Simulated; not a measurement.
# Sb2La3N6, PBE: a self-consistent calculation at fixed positions

Program: an electronic-structure code (development build), plane waves with its own PAW datasets. The cell is a known structure type with other elements put in, then strained and with its atoms displaced. It was generated, and needn't be a real material.

## Input

Lengths are in Å, energies in eV and positions fractional. Keys for the starting density, mixing and convergence are left out.

```yaml
crystal:
  lattice:
    - [0.015594, 4.142135, -0.007185]
    - [4.107077, 0.015594, 0.000872]
    - [2.059145, 2.096927, -10.349872]
  atoms:
    - { symbol: Sb, position: [0.391353, 0.397816, 0.204688] }
    - { symbol: Sb, position: [0.592333, 0.612311, 0.793486] }
    - { symbol: La, position: [0.037743, 0.96213, 0.992025] }
    - { symbol: La, position: [0.80956, 0.813509, 0.355302] }
    - { symbol: La, position: [0.187928, 0.199001, 0.634103] }
    - { symbol: "N", position: [0.317413, 0.327097, 0.38779] }
    - { symbol: "N", position: [0.669838, 0.683054, 0.604947] }
    - { symbol: "N", position: [0.894995, 0.466532, 0.175149] }
    - { symbol: "N", position: [0.413252, 0.904257, 0.171367] }
    - { symbol: "N", position: [0.057589, 0.554411, 0.826755] }
    - { symbol: "N", position: [0.591875, 0.101572, 0.818416] }
kpoints:
  mp_grid: { grid: [5, 5, 2], shift: [0.5, 0.0, 0.5] }
magnetization:
  spin_polarized: false
scf:
  occupations: { method: fermi_dirac }
  lower_state_search: "off"
hamiltonian:
  pseudopotentials: { kind: paw }
  xc: pbe
basis:
  ecutwfc: 420
```

## Result

- Free energy: -34027.8577 eV per cell, -3093.4416 eV per atom (its zero depends on the PAW datasets)
- Energy extrapolated to zero smearing: -34027.8253 eV per cell
- Valence electrons: 93
- k-points at the start of the run: 25
- Spin: not polarised

Electrons near each atom are the smooth valence density's integral over a sphere (radii in Å: Sb 1.40, La 1.40, N 1.02). The spheres may overlap, only waves up to 11 Å⁻¹ are summed, and the values aren't ionic charges.

| Atom | Electrons |
|---|---|
| Sb 1 | 13.85 |
| Sb 2 | 13.79 |
| La 3 | 8.21 |
| La 4 | 8.19 |
| La 5 | 8.17 |
| N 6 | 4.89 |
| N 7 | 4.84 |
| N 8 | 4.91 |
| N 9 | 4.91 |
| N 10 | 4.90 |
| N 11 | 4.92 |

Long-wave Fourier components of the smooth valence density, as its integral over the cell times exp(-iG·r), in electrons:

| h k l | d, Å | Re | Im |
|---|---|---|---|
| 0 0 1 | 10.347 | 6.24 | 0.06 |
| 0 0 2 | 5.173 | -24.5 | 0.14 |
| 1 0 1 | 4.064 | -7.23 | -1.11 |
| 1 0 0 | 4.059 | -10.5 | -1.23 |
| 0 1 0 | 4.029 | -11.5 | 2.31 |
| 0 1 1 | 4.028 | -5.90 | 2.68 |
| 1 0 2 | 3.557 | 8.42 | -0.55 |
| 1 0 -1 | 3.546 | 9.71 | -0.86 |
| 0 1 -1 | 3.530 | 7.34 | 1.15 |
| 0 1 2 | 3.528 | 9.97 | 1.18 |
| 0 0 3 | 3.449 | -12.7 | 1.02 |
| 1 0 3 | 2.933 | 20.0 | 0.42 |
| 1 1 1 | 2.928 | 22.0 | 0.38 |
| 1 0 -2 | 2.923 | 20.8 | -2.44 |

This state isn't known to be the ground state.
